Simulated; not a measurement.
# Rb9Au9Sb6, r2SCAN: a self-consistent calculation at fixed positions

Program: an electronic-structure code (development build), plane waves with its own PAW datasets. The cell is a slab in vacuum. It was generated, and needn't be a real material.

## Input

Lengths are in Å, energies in eV and positions fractional. Keys for the starting density, mixing and convergence are left out.

```yaml
crystal:
  lattice:
    - [6.387018, 0.0, 0.0]
    - [3.328915, -7.100639, 0.0]
    - [0.0, 0.0, 32.00100748]
  atoms:
    - { symbol: Rb, position: [0.82361, 0.616307, 0.35866283] }
    - { symbol: Rb, position: [0.175473, 0.887384, 0.52561432] }
    - { symbol: Rb, position: [0.633998, 0.021107, 0.70910404] }
    - { symbol: Rb, position: [0.941006, 0.283419, 0.26561664] }
    - { symbol: Rb, position: [0.336909, 0.464228, 0.43508189] }
    - { symbol: Rb, position: [0.825739, 0.663629, 0.6074606] }
    - { symbol: Rb, position: [0.162324, 0.801275, 0.29870684] }
    - { symbol: Rb, position: [0.610048, 0.994428, 0.46065393] }
    - { symbol: Rb, position: [0.073085, 0.162068, 0.6310183] }
    - { symbol: Au, position: [0.334757, 0.116658, 0.36649685] }
    - { symbol: Au, position: [0.67548, 0.342038, 0.53959181] }
    - { symbol: Au, position: [0.157203, 0.527547, 0.70180993] }
    - { symbol: Au, position: [0.538667, 0.074711, 0.28084812] }
    - { symbol: Au, position: [0.992548, 0.253828, 0.45286545] }
    - { symbol: Au, position: [0.438956, 0.45748, 0.62702721] }
    - { symbol: Au, position: [0.806565, 0.14663, 0.36929105] }
    - { symbol: Au, position: [0.236169, 0.336399, 0.54445166] }
    - { symbol: Au, position: [0.676275, 0.523836, 0.68939071] }
    - { symbol: Sb, position: [0.078861, 0.921575, 0.41105873] }
    - { symbol: Sb, position: [0.619398, 0.101213, 0.577943] }
    - { symbol: Sb, position: [0.973517, 0.332589, 0.73438336] }
    - { symbol: Sb, position: [0.444364, 0.311326, 0.32969454] }
    - { symbol: Sb, position: [0.863965, 0.506395, 0.50118425] }
    - { symbol: Sb, position: [0.304688, 0.728158, 0.65063333] }
kpoints:
  mp_grid: { grid: [3, 3, 1], shift: [0.0, 0.5, 0.0] }
magnetization:
  spin_polarized: false
scf:
  occupations: { method: gaussian, width: 0.0299 }
  lower_state_search: "off"
hamiltonian:
  pseudopotentials: { kind: paw }
  xc: r2scan
efield:
  axis: 3
  dipole_correction: true
basis:
  ecutwfc: 500
```

## Result

- Free energy: -186967.9893 eV per cell, -7790.3329 eV per atom (its zero depends on the PAW datasets)
- Energy extrapolated to zero smearing: -186967.9846 eV per cell
- Valence electrons: 342
- k-points at the start of the run: 5
- Spin: not polarised

Electrons near each atom are the smooth valence density's integral over a sphere (radii in Å: Rb 1.40, Au 1.40, Sb 1.40). The spheres may overlap, only waves up to 11 Å⁻¹ are summed, and the values aren't ionic charges.

| Atom | Electrons |
|---|---|
| Rb 1 | 7.45 |
| Rb 2 | 7.46 |
| Rb 3 | 7.44 |
| Rb 4 | 7.45 |
| Rb 5 | 7.50 |
| Rb 6 | 7.53 |
| Rb 7 | 7.47 |
| Rb 8 | 7.50 |
| Rb 9 | 7.52 |
| Au 10 | 18.06 |
| Au 11 | 18.14 |
| Au 12 | 17.92 |
| Au 13 | 18.01 |
| Au 14 | 18.02 |
| Au 15 | 18.38 |
| Au 16 | 18.20 |
| Au 17 | 17.97 |
| Au 18 | 18.16 |
| Sb 19 | 13.45 |
| Sb 20 | 13.41 |
| Sb 21 | 13.35 |
| Sb 22 | 13.85 |
| Sb 23 | 13.54 |
| Sb 24 | 14.02 |

Long-wave Fourier components of the smooth valence density, as its integral over the cell times exp(-iG·r), in electrons:

| h k l | d, Å | Re | Im |
|---|---|---|---|
| 0 0 1 | 32.001 | -218 | 12.3 |
| 0 0 2 | 16.000 | -1.72 | -8.43 |
| 0 0 3 | 10.667 | 80.0 | -3.29 |
| 0 0 4 | 8.000 | -10.7 | 1.46 |
| 0 1 0 | 7.101 | -26.5 | -83.5 |
| 0 1 1 | 6.932 | -9.25 | -16.4 |
| 0 1 -1 | 6.932 | 40.7 | 130 |
| 0 1 2 | 6.490 | 26.6 | 49.5 |
| 0 1 -2 | 6.490 | -23.0 | -78.9 |
| 0 0 5 | 6.400 | -41.2 | 17.5 |
| 0 1 3 | 5.911 | 2.17 | 4.58 |
| 0 1 -3 | 5.911 | -4.23 | 9.58 |
| 1 1 0 | 5.866 | 5.55 | 9.28 |
| 1 0 0 | 5.783 | -3.23 | 0.37 |

This state isn't known to be the ground state.
